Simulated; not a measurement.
# Li2Cr2O4, r2SCAN +U with spin-orbit coupling: a self-consistent calculation at fixed positions

Program: an electronic-structure code (development build), plane waves with its own PAW datasets. The cell is a known structure type with other elements put in, at an estimated volume. It was generated, and needn't be a real material.

## Input

Lengths are in Å, energies in eV and positions fractional. Keys for the starting density, mixing and convergence are left out.

```yaml
crystal:
  lattice:
    - [0.0, 4.635096, 0.0]
    - [-1.338038, 0.772519, 4.528457]
    - [1.338038, 0.772519, 4.528457]
  atoms:
    - { symbol: Li, position: [0.0, 0.0, 0.0] }
    - { symbol: Li, position: [0.5, 0.5, 0.5] }
    - { symbol: Cr, position: [0.25, 0.25, 0.25], spin: 3, spin_axis: [0.27965, 0.16145, 0.94643] }
    - { symbol: Cr, position: [0.75, 0.75, 0.75], spin: -3, spin_axis: [0.27965, 0.16145, 0.94643] }
    - { symbol: O, position: [0.38125, 0.85625, 0.85625] }
    - { symbol: O, position: [0.88125, 0.35625, 0.35625] }
    - { symbol: O, position: [0.11875, 0.64375, 0.64375] }
    - { symbol: O, position: [0.61875, 0.14375, 0.14375] }
kpoints:
  mp_grid: { grid: [4, 7, 7], shift: [0.5, 0.0, 0.0] }
magnetization:
  noncollinear: true
  spin_orbit: true
scf:
  occupations: { method: fermi_dirac }
hamiltonian:
  pseudopotentials: { kind: paw_fr }
  xc: r2scan
  hubbard:
    projectors: all-electron-ortho-atomic
    sites: [{ species: Cr, l: d, u: 6.48, j: 0.75 }]
total_charge: -2
basis:
  ecutwfc: 500
```

## Result

- Free energy: -9412.0872 eV per cell, -1176.5109 eV per atom (its zero depends on the PAW datasets)
- Energy extrapolated to zero smearing: -9412.0872 eV per cell
- Valence electrons: 60
- k-points at the start of the run: 98
- Spin: spinor wavefunctions
- Total spin moment of the cell: about (0.0, 0.0, 0.0) μB

Electrons near each atom are the smooth valence density's integral over a sphere (radii in Å: Li 1.40, Cr 1.40, O 0.95). The spheres may overlap, only waves up to 11 Å⁻¹ are summed, and the values aren't ionic charges. The spin moments are the program's own, under a smooth weight round each atom that overlaps its neighbours', so an atom can show some of a neighbour's spin and they needn't add up to the total.

| Atom | Electrons | Spin moment (x, y, z), μB |
|---|---|---|
| Li 1 | 4.30 | 0.00, 0.00, 0.00 |
| Li 2 | 4.30 | 0.00, 0.00, 0.00 |
| Cr 3 | 16.74 | 0.45, 0.26, 1.51 |
| Cr 4 | 16.74 | -0.45, -0.26, -1.51 |
| O 5 | 6.18 | 0.04, 0.02, 0.15 |
| O 6 | 6.18 | -0.04, -0.02, -0.15 |
| O 7 | 6.18 | 0.04, 0.02, 0.15 |
| O 8 | 6.18 | -0.04, -0.02, -0.15 |

Eigenvalues of the Hubbard occupation matrices (spin and orbital together):

- Cr 3 3d: 0.09 0.10 0.22 0.23 0.23 0.23 0.98 0.98 0.99 0.99
- Cr 4 3d: 0.09 0.10 0.22 0.23 0.23 0.23 0.98 0.98 0.99 0.99

Long-wave Fourier components of the smooth valence density, as its integral over the cell times exp(-iG·r), in electrons:

| h k l | d, Å | Re | Im |
|---|---|---|---|
| 0 1 1 | 4.529 | -23.6 | 0.00 |
| 1 1 0 | 2.284 | -11.2 | 0.00 |
| 1 0 1 | 2.284 | -11.2 | 0.00 |
| 2 0 0 | 2.284 | -11.1 | 0.00 |
| 0 2 2 | 2.264 | 5.56 | 0.00 |
| 1 -1 0 | 2.193 | 4.23 | 0.00 |
| 1 0 -1 | 2.193 | 4.23 | 0.00 |
| 2 1 1 | 2.193 | 3.99 | 0.00 |
| 1 2 1 | 1.914 | 27.0 | 0.00 |
| 1 1 2 | 1.914 | 27.0 | 0.00 |
| 2 -1 -1 | 1.914 | 27.1 | 0.00 |
| 2 2 2 | 1.763 | -4.82 | 0.00 |
| 1 -2 -1 | 1.763 | -5.20 | 0.00 |
| 1 -1 -2 | 1.763 | -5.20 | 0.00 |

A later search on this cell and these settings reached a state 2.2 meV per atom lower, so the state above isn't the ground state.
